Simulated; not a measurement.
# Sr2Cd2Si2Se8, r2SCAN: a self-consistent calculation at fixed positions

Program: an electronic-structure code (development build), plane waves with its own PAW datasets. The cell is a known structure type with other elements put in, at an estimated volume. It was generated, and needn't be a real material.

## Input

Lengths are in Å, energies in eV and positions fractional. Keys for the starting density, mixing and convergence are left out.

```yaml
crystal:
  lattice:
    - [-10.594754, 0.0, 0.0]
    - [0.0, -5.231946, 3.281797]
    - [0.0, 5.231946, 3.281797]
  atoms:
    - { symbol: Sr, position: [0.0, 0.0, 0.0] }
    - { symbol: Sr, position: [0.5, 0.0, 0.0] }
    - { symbol: Cd, position: [0.25, 0.61211, 0.27383] }
    - { symbol: Cd, position: [0.75, 0.27383, 0.61211] }
    - { symbol: Si, position: [0.25, 0.2701, 0.7057] }
    - { symbol: Si, position: [0.75, 0.7057, 0.2701] }
    - { symbol: Se, position: [0.5834, 0.9133, 0.4641] }
    - { symbol: Se, position: [0.4166, 0.4641, 0.9133] }
    - { symbol: Se, position: [0.9166, 0.9133, 0.4641] }
    - { symbol: Se, position: [0.0834, 0.4641, 0.9133] }
    - { symbol: Se, position: [0.25, 0.9147, 0.7091] }
    - { symbol: Se, position: [0.75, 0.7091, 0.9147] }
    - { symbol: Se, position: [0.25, 0.1958, 0.3282] }
    - { symbol: Se, position: [0.75, 0.3282, 0.1958] }
kpoints:
  mp_grid: { grid: [2, 3, 3], shift: [0.0, 0.0, 0.0] }
magnetization:
  spin_polarized: false
scf:
  occupations: { method: gaussian, width: 0.0481 }
  lower_state_search: "off"
hamiltonian:
  pseudopotentials: { kind: paw }
  xc: r2scan
basis:
  ecutwfc: 500
```

## Result

- Free energy: -68765.3266 eV per cell, -4911.8090 eV per atom (its zero depends on the PAW datasets)
- Energy extrapolated to zero smearing: -68765.3266 eV per cell
- Valence electrons: 196
- k-points at the start of the run: 8
- Spin: not polarised

Electrons near each atom are the smooth valence density's integral over a sphere (radii in Å: Sr 1.40, Cd 1.40, Si 1.40, Se 1.40). The spheres may overlap, only waves up to 11 Å⁻¹ are summed, and the values aren't ionic charges.

| Atom | Electrons |
|---|---|
| Sr 1 | 8.00 |
| Sr 2 | 8.00 |
| Cd 3 | 18.74 |
| Cd 4 | 18.74 |
| Si 5 | 4.08 |
| Si 6 | 4.08 |
| Se 7 | 15.24 |
| Se 8 | 15.24 |
| Se 9 | 15.24 |
| Se 10 | 15.24 |
| Se 11 | 15.30 |
| Se 12 | 15.30 |
| Se 13 | 15.26 |
| Se 14 | 15.26 |

Long-wave Fourier components of the smooth valence density, as its integral over the cell times exp(-iG·r), in electrons:

| h k l | d, Å | Re | Im |
|---|---|---|---|
| 0 1 0 | 5.560 | 1.27 | -2.57 |
| 0 0 1 | 5.560 | 1.27 | -2.57 |
| 2 0 0 | 5.297 | -53.0 | 0.00 |
| 0 1 -1 | 5.232 | -34.7 | 0.00 |
| 1 0 1 | 4.923 | -5.74 | -8.80 |
| 1 0 -1 | 4.923 | 5.74 | -8.80 |
| 1 1 0 | 4.923 | 5.74 | 8.80 |
| 1 -1 0 | 4.923 | -5.74 | 8.80 |
| 1 1 -1 | 4.691 | -24.0 | 0.00 |
| 1 -1 1 | 4.691 | 24.0 | 0.00 |
| 2 1 0 | 3.835 | 19.1 | 13.3 |
| 2 -1 0 | 3.835 | 19.1 | -13.3 |
| 2 0 1 | 3.835 | 19.1 | 13.3 |
| 2 0 -1 | 3.835 | 19.1 | -13.3 |

This state isn't known to be the ground state.
